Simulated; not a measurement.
# KPt2In9, r2SCAN: a self-consistent calculation at fixed positions

Program: an electronic-structure code (development build), plane waves with its own PAW datasets. The cell is a known structure type with other elements put in, then strained and with its atoms displaced. It was generated, and needn't be a real material.

## Input

Lengths are in Å, energies in eV and positions fractional. Keys for the starting density, mixing and convergence are left out.

```yaml
crystal:
  lattice:
    - [4.455934, 7.589306, -0.118202]
    - [-4.652473, 7.702778, -0.181136]
    - [0.030338, -0.08331, 4.240017]
  atoms:
    - { symbol: K, position: [0.031914, 0.979786, 0.98156] }
    - { symbol: Pt, position: [0.315012, 0.292176, 0.942283] }
    - { symbol: Pt, position: [0.653402, 0.668136, 0.972835] }
    - { symbol: In, position: [0.206619, 0.197616, 0.453399] }
    - { symbol: In, position: [0.774336, 0.423325, 0.524529] }
    - { symbol: In, position: [0.584209, 0.222073, 0.482891] }
    - { symbol: In, position: [0.780291, 0.795836, 0.514173] }
    - { symbol: In, position: [0.213172, 0.583455, 0.528112] }
    - { symbol: In, position: [0.423496, 0.784227, 0.549338] }
    - { symbol: In, position: [0.011124, 0.49296, 0.994726] }
    - { symbol: In, position: [0.518956, 0.445731, 0.978723] }
    - { symbol: In, position: [0.504093, 0.017944, 0.041352] }
kpoints:
  mp_grid: { grid: [3, 3, 4], shift: [0.0, 0.0, 0.5] }
magnetization:
  spin_polarized: false
scf:
  occupations: { method: fermi_dirac, width: 0.1081 }
  lower_state_search: "off"
hamiltonian:
  pseudopotentials: { kind: paw }
  xc: r2scan
basis:
  ecutwfc: 500
```

## Result

- Free energy: -77124.0812 eV per cell, -6427.0068 eV per atom (its zero depends on the PAW datasets)
- Energy extrapolated to zero smearing: -77123.9972 eV per cell
- Valence electrons: 162
- k-points at the start of the run: 18
- Spin: not polarised

Electrons near each atom are the smooth valence density's integral over a sphere (radii in Å: K 1.40, Pt 1.40, In 1.40). The spheres may overlap, only waves up to 11 Å⁻¹ are summed, and the values aren't ionic charges.

| Atom | Electrons |
|---|---|
| K 1 | 7.82 |
| Pt 2 | 17.50 |
| Pt 3 | 17.16 |
| In 4 | 11.58 |
| In 5 | 11.50 |
| In 6 | 11.56 |
| In 7 | 11.44 |
| In 8 | 11.43 |
| In 9 | 11.52 |
| In 10 | 11.63 |
| In 11 | 11.61 |
| In 12 | 11.82 |

Long-wave Fourier components of the smooth valence density, as its integral over the cell times exp(-iG·r), in electrons:

| h k l | d, Å | Re | Im |
|---|---|---|---|
| 0 1 0 | 7.909 | -24.8 | -5.86 |
| 1 0 0 | 7.738 | -30.7 | -1.42 |
| 1 1 0 | 7.640 | -29.9 | -2.14 |
| 1 -1 0 | 4.553 | 18.2 | -7.35 |
| 1 2 0 | 4.493 | 14.6 | 4.66 |
| 2 1 0 | 4.399 | 14.4 | 6.09 |
| 0 0 1 | 4.237 | 4.82 | 10.3 |
| 0 2 0 | 3.954 | -9.55 | 1.03 |
| 2 0 0 | 3.869 | -4.66 | -12.1 |
| 2 2 0 | 3.820 | 5.59 | -0.67 |
| 0 1 -1 | 3.785 | -1.22 | 3.65 |
| 1 1 -1 | 3.768 | -14.6 | -2.44 |
| 1 0 -1 | 3.730 | -8.19 | 0.23 |
| 1 0 1 | 3.703 | -5.89 | -4.91 |

This state isn't known to be the ground state.
